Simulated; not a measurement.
# Zr2S4, PBE: a self-consistent calculation at fixed positions

Program: an electronic-structure code (development build), plane waves with its own PAW datasets. The cell is strained, with displaced atoms. It was generated, and needn't be a real material.

## Input

Lengths are in Å, energies in eV and positions fractional. Keys for the starting density, mixing and convergence are left out.

```yaml
crystal:
  lattice:
    - [5.551558, 3.105587, -0.00173]
    - [-1.864171, 3.129232, -0.006535]
    - [0.003872, -0.009925, 5.801754]
  atoms:
    - { symbol: Zr, position: [0.965225, 0.951875, 0.972988] }
    - { symbol: Zr, position: [0.438188, 0.495654, 0.964329] }
    - { symbol: S, position: [0.166025, 0.438009, 0.19749] }
    - { symbol: S, position: [0.664138, 0.940234, 0.29868] }
    - { symbol: S, position: [0.30985, 0.10751, 0.720144] }
    - { symbol: S, position: [0.852172, 0.510408, 0.742641] }
kpoints:
  mp_grid: { grid: [3, 5, 3], shift: [0.0, 0.5, 0.5] }
magnetization:
  spin_polarized: false
scf:
  occupations: { method: fermi_dirac }
  lower_state_search: "off"
hamiltonian:
  pseudopotentials: { kind: paw }
  xc: pbe
basis:
  ecutwfc: 420
```

## Result

- Free energy: -11981.9925 eV per cell, -1996.9987 eV per atom (its zero depends on the PAW datasets)
- Energy extrapolated to zero smearing: -11981.9900 eV per cell
- Valence electrons: 48
- k-points at the start of the run: 23
- Spin: not polarised

Electrons near each atom are the smooth valence density's integral over a sphere (radii in Å: Zr 1.40, S 1.32). The spheres may overlap, only waves up to 11 Å⁻¹ are summed, and the values aren't ionic charges.

| Atom | Electrons |
|---|---|
| Zr 1 | 10.25 |
| Zr 2 | 10.38 |
| S 3 | 5.61 |
| S 4 | 5.14 |
| S 5 | 5.59 |
| S 6 | 5.56 |

Long-wave Fourier components of the smooth valence density, as its integral over the cell times exp(-iG·r), in electrons:

| h k l | d, Å | Re | Im |
|---|---|---|---|
| 1 0 0 | 6.359 | 1.60 | -2.23 |
| 0 0 1 | 5.802 | 17.6 | 4.02 |
| 1 0 -1 | 4.287 | 1.06 | -3.70 |
| 1 0 1 | 4.285 | 2.88 | -2.17 |
| 0 1 0 | 3.641 | -1.14 | -0.09 |
| 1 -1 0 | 3.197 | 10.6 | 2.22 |
| 2 0 0 | 3.179 | 4.32 | 6.88 |
| 1 1 0 | 3.123 | 2.08 | 5.53 |
| 0 1 -1 | 3.089 | -3.45 | 2.26 |
| 0 1 1 | 3.079 | -0.90 | 0.22 |
| 0 0 2 | 2.901 | 1.65 | 3.19 |
| 1 -1 1 | 2.804 | 18.7 | 4.18 |
| 1 -1 -1 | 2.797 | 2.00 | -0.11 |
| 2 0 -1 | 2.789 | 17.6 | 3.99 |

This state isn't known to be the ground state.
